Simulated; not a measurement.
# F11Hf2VNa, a composed functional: a self-consistent calculation at fixed positions

Program: an electronic-structure code (development build), plane waves with its own PAW datasets. The cell is strained, with displaced atoms. It was generated, and needn't be a real material.

## Input

Lengths are in Å, energies in eV and positions fractional. Keys for the starting density, mixing and convergence are left out.

```yaml
crystal:
  lattice:
    - [4.533736, 3.373635, 0.140874]
    - [4.552384, -3.398755, 0.167272]
    - [3.161196, 0.017744, -6.929205]
  atoms:
    - { symbol: F, position: [0.262137, 0.254052, 0.90217] }
    - { symbol: F, position: [0.732571, 0.7339, 0.114694] }
    - { symbol: Hf, position: [0.51097, 0.511293, 0.771084] }
    - { symbol: Hf, position: [0.498802, 0.498747, 0.227318] }
    - { symbol: V, position: [0.006342, 0.997013, 0.503735] }
    - { symbol: F, position: [0.507663, 0.499654, 0.500515] }
    - { symbol: F, position: [0.205157, 0.798018, 0.708379] }
    - { symbol: F, position: [0.17919, 0.777275, 0.312943] }
    - { symbol: F, position: [0.766458, 0.202979, 0.311024] }
    - { symbol: F, position: [0.794054, 0.231187, 0.686056] }
    - { symbol: F, position: [0.319997, 0.675546, 0.999677] }
    - { symbol: F, position: [0.672825, 0.336062, 0.998157] }
    - { symbol: Na, position: [0.99481, 0.007049, 0.000931] }
    - { symbol: F, position: [0.256469, 0.260468, 0.353384] }
    - { symbol: F, position: [0.745293, 0.750175, 0.641223] }
kpoints:
  mp_grid: { grid: [4, 4, 3], shift: [0.5, 0.5, 0.0] }
magnetization:
  spin_polarized: false
scf:
  occupations: { method: fermi_dirac }
  lower_state_search: "off"
hamiltonian:
  pseudopotentials: { kind: paw }
  xc: { exchange: { b88: 0.71, pbe: 0.29 }, correlation: lda }
basis:
  ecutwfc: 420
```

## Result

- Free energy: -45127.2245 eV per cell, -3008.4816 eV per atom (its zero depends on the PAW datasets)
- Energy extrapolated to zero smearing: -45127.0249 eV per cell
- Valence electrons: 151
- k-points at the start of the run: 24
- Spin: not polarised

Electrons near each atom are the smooth valence density's integral over a sphere (radii in Å: F 0.96, Hf 1.40, V 1.40, Na 1.40). The spheres may overlap, only waves up to 11 Å⁻¹ are summed, and the values aren't ionic charges.

| Atom | Electrons |
|---|---|
| F 1 | 6.73 |
| F 2 | 6.77 |
| Hf 3 | 24.31 |
| Hf 4 | 24.37 |
| V 5 | 12.07 |
| F 6 | 6.81 |
| F 7 | 6.77 |
| F 8 | 6.77 |
| F 9 | 6.78 |
| F 10 | 6.79 |
| F 11 | 6.82 |
| F 12 | 6.83 |
| Na 13 | 8.41 |
| F 14 | 6.76 |
| F 15 | 6.77 |

Long-wave Fourier components of the smooth valence density, as its integral over the cell times exp(-iG·r), in electrons:

| h k l | d, Å | Re | Im |
|---|---|---|---|
| 0 0 1 | 7.032 | 2.57 | -0.10 |
| 0 1 0 | 5.292 | -33.6 | 1.33 |
| 1 0 0 | 5.250 | -32.1 | 1.86 |
| 1 0 1 | 4.812 | -14.0 | -0.67 |
| 0 1 1 | 4.809 | -14.3 | 0.65 |
| 1 1 1 | 4.429 | 4.86 | -0.40 |
| 1 1 0 | 4.197 | 76.2 | -1.69 |
| 0 1 -1 | 3.817 | -6.19 | -0.59 |
| 1 0 -1 | 3.784 | -7.16 | -1.71 |
| 0 0 2 | 3.516 | -20.0 | 0.00 |
| 1 1 2 | 3.418 | -23.7 | 0.66 |
| 1 -1 0 | 3.386 | 55.0 | -2.66 |
| 1 0 2 | 3.324 | 58.2 | -1.18 |
| 0 1 2 | 3.311 | 56.2 | -2.27 |

This state isn't known to be the ground state.
